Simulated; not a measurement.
# Al4Lu2Ge4, r2SCAN: a self-consistent calculation at fixed positions

Program: an electronic-structure code (development build), plane waves with its own PAW datasets. The cell is strained, with displaced atoms. It was generated, and needn't be a real material.

## Input

Lengths are in Å, energies in eV and positions fractional. Keys for the starting density, mixing and convergence are left out.

```yaml
crystal:
  lattice:
    - [6.356819, 3.60916, -0.047856]
    - [-2.047632, 3.485651, -0.082399]
    - [0.027464, -0.135439, 6.818011]
  atoms:
    - { symbol: Al, position: [0.16869, 0.509927, 0.63486] }
    - { symbol: Al, position: [0.669263, 0.002, 0.641198] }
    - { symbol: Al, position: [0.336529, 0.001248, 0.34907] }
    - { symbol: Al, position: [0.837869, 0.499555, 0.370318] }
    - { symbol: Lu, position: [0.009268, 0.003536, 0.999679] }
    - { symbol: Lu, position: [0.497524, 0.504806, 0.999087] }
    - { symbol: Ge, position: [0.160886, 0.491564, 0.240472] }
    - { symbol: Ge, position: [0.667156, 0.023642, 0.246345] }
    - { symbol: Ge, position: [0.340494, 0.014955, 0.743824] }
    - { symbol: Ge, position: [0.830882, 0.489361, 0.733664] }
kpoints:
  mp_grid: { grid: [3, 5, 3], shift: [0.0, 0.5, 0.0] }
magnetization:
  spin_polarized: false
scf:
  occupations: { method: fermi_dirac, width: 0.0171 }
  lower_state_search: "off"
hamiltonian:
  pseudopotentials: { kind: paw }
  xc: r2scan
basis:
  ecutwfc: 500
```

## Result

- Free energy: -48864.2453 eV per cell, -4886.4245 eV per atom (its zero depends on the PAW datasets)
- Energy extrapolated to zero smearing: -48864.2431 eV per cell
- Valence electrons: 118
- k-points at the start of the run: 23
- Spin: not polarised

Electrons near each atom are the smooth valence density's integral over a sphere (radii in Å: Al 1.40, Lu 1.40, Ge 1.40). The spheres may overlap, only waves up to 11 Å⁻¹ are summed, and the values aren't ionic charges.

| Atom | Electrons |
|---|---|
| Al 1 | 2.15 |
| Al 2 | 2.22 |
| Al 3 | 2.16 |
| Al 4 | 2.21 |
| Lu 5 | 22.81 |
| Lu 6 | 22.80 |
| Ge 7 | 13.32 |
| Ge 8 | 13.27 |
| Ge 9 | 13.30 |
| Ge 10 | 13.35 |

Long-wave Fourier components of the smooth valence density, as its integral over the cell times exp(-iG·r), in electrons:

| h k l | d, Å | Re | Im |
|---|---|---|---|
| 1 0 0 | 7.309 | -0.26 | -1.04 |
| 0 0 1 | 6.814 | 39.3 | 0.08 |
| 1 0 -1 | 5.018 | -0.04 | -1.67 |
| 1 0 1 | 4.951 | -0.47 | -3.82 |
| 0 1 0 | 4.040 | -0.13 | -3.89 |
| 2 0 0 | 3.654 | 15.6 | -1.62 |
| 1 -1 0 | 3.558 | 13.2 | -0.58 |
| 0 1 -1 | 3.537 | 0.89 | 0.20 |
| 1 1 0 | 3.513 | 14.5 | -1.11 |
| 0 1 1 | 3.416 | -0.07 | 0.15 |
| 0 0 2 | 3.407 | -5.36 | -4.44 |
| 2 0 -1 | 3.239 | 70.9 | -3.58 |
| 2 0 1 | 3.203 | 2.65 | -3.50 |
| 1 -1 1 | 3.192 | 69.1 | 3.30 |

This state isn't known to be the ground state.
